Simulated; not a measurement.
# O6Sr2HLu, revPBE0: a self-consistent calculation at fixed positions

Program: an electronic-structure code (development build), plane waves with its own PAW datasets. The cell is a known structure type with other elements put in, at an estimated volume. It was generated, and needn't be a real material.

## Input

Lengths are in Å, energies in eV and positions fractional. Keys for the starting density, mixing and convergence are left out.

```yaml
crystal:
  lattice:
    - [0.0, 4.066061, 4.066061]
    - [4.066061, 0.0, 4.066061]
    - [4.066061, 4.066061, 0.0]
  atoms:
    - { symbol: O, position: [0.75, 0.25, 0.25] }
    - { symbol: O, position: [0.25, 0.75, 0.25] }
    - { symbol: O, position: [0.25, 0.75, 0.75] }
    - { symbol: O, position: [0.75, 0.25, 0.75] }
    - { symbol: O, position: [0.25, 0.25, 0.75] }
    - { symbol: O, position: [0.75, 0.75, 0.25] }
    - { symbol: Sr, position: [0.25, 0.25, 0.25] }
    - { symbol: Sr, position: [0.75, 0.75, 0.75] }
    - { symbol: H, position: [0.0, 0.0, 0.0] }
    - { symbol: Lu, position: [0.5, 0.5, 0.5] }
kpoints:
  mp_grid: { grid: [2, 2, 2], shift: [0, 0, 0] }
magnetization:
  spin_polarized: false
scf:
  occupations: { method: fermi_dirac }
hamiltonian:
  pseudopotentials: { kind: paw }
  xc: revpbe0
basis:
  ecutwfc: 420
```

## Result

The hybrid ran on the mesh above. Its free energy and density were then corrected to a 4×4×4 mesh, by adding the change that a revPBE run showed between the two meshes.

- Free energy: -25257.3388 eV per cell, -2525.7339 eV per atom (its zero depends on the PAW datasets)
- Valence electrons: 82
- k-points at the start of the run: 3
- Spin: not polarised

Electrons near each atom are the smooth valence density's integral over a sphere (radii in Å: O 0.95, Sr 1.40, H 0.66, Lu 1.40). The spheres may overlap, only waves up to 11 Å⁻¹ are summed, and the values aren't ionic charges.

| Atom | Electrons |
|---|---|
| O 1 | 5.53 |
| O 2 | 5.53 |
| O 3 | 5.53 |
| O 4 | 5.53 |
| O 5 | 5.53 |
| O 6 | 5.53 |
| Sr 7 | 7.95 |
| Sr 8 | 7.95 |
| H 9 | 0.29 |
| Lu 10 | 23.94 |

Long-wave Fourier components of the smooth valence density, as its integral over the cell times exp(-iG·r), in electrons:

| h k l | d, Å | Re | Im |
|---|---|---|---|
| 0 0 1 | 4.695 | -20.2 | 0.00 |
| 0 1 0 | 4.695 | -20.2 | 0.00 |
| 1 0 0 | 4.695 | -20.2 | 0.00 |
| 1 1 1 | 4.695 | -20.2 | 0.00 |
| 0 1 1 | 4.066 | 18.4 | 0.00 |
| 1 0 1 | 4.066 | 18.4 | 0.00 |
| 1 1 0 | 4.066 | 18.4 | 0.00 |
| 1 2 1 | 2.875 | 17.1 | 0.00 |
| 2 1 1 | 2.875 | 17.1 | 0.00 |
| 0 1 -1 | 2.875 | 17.1 | 0.00 |
| 1 0 -1 | 2.875 | 17.1 | 0.00 |
| 1 1 2 | 2.875 | 17.1 | 0.00 |
| 1 -1 0 | 2.875 | 17.1 | 0.00 |
| 0 1 2 | 2.452 | -14.7 | 0.00 |

This state isn't known to be the ground state.
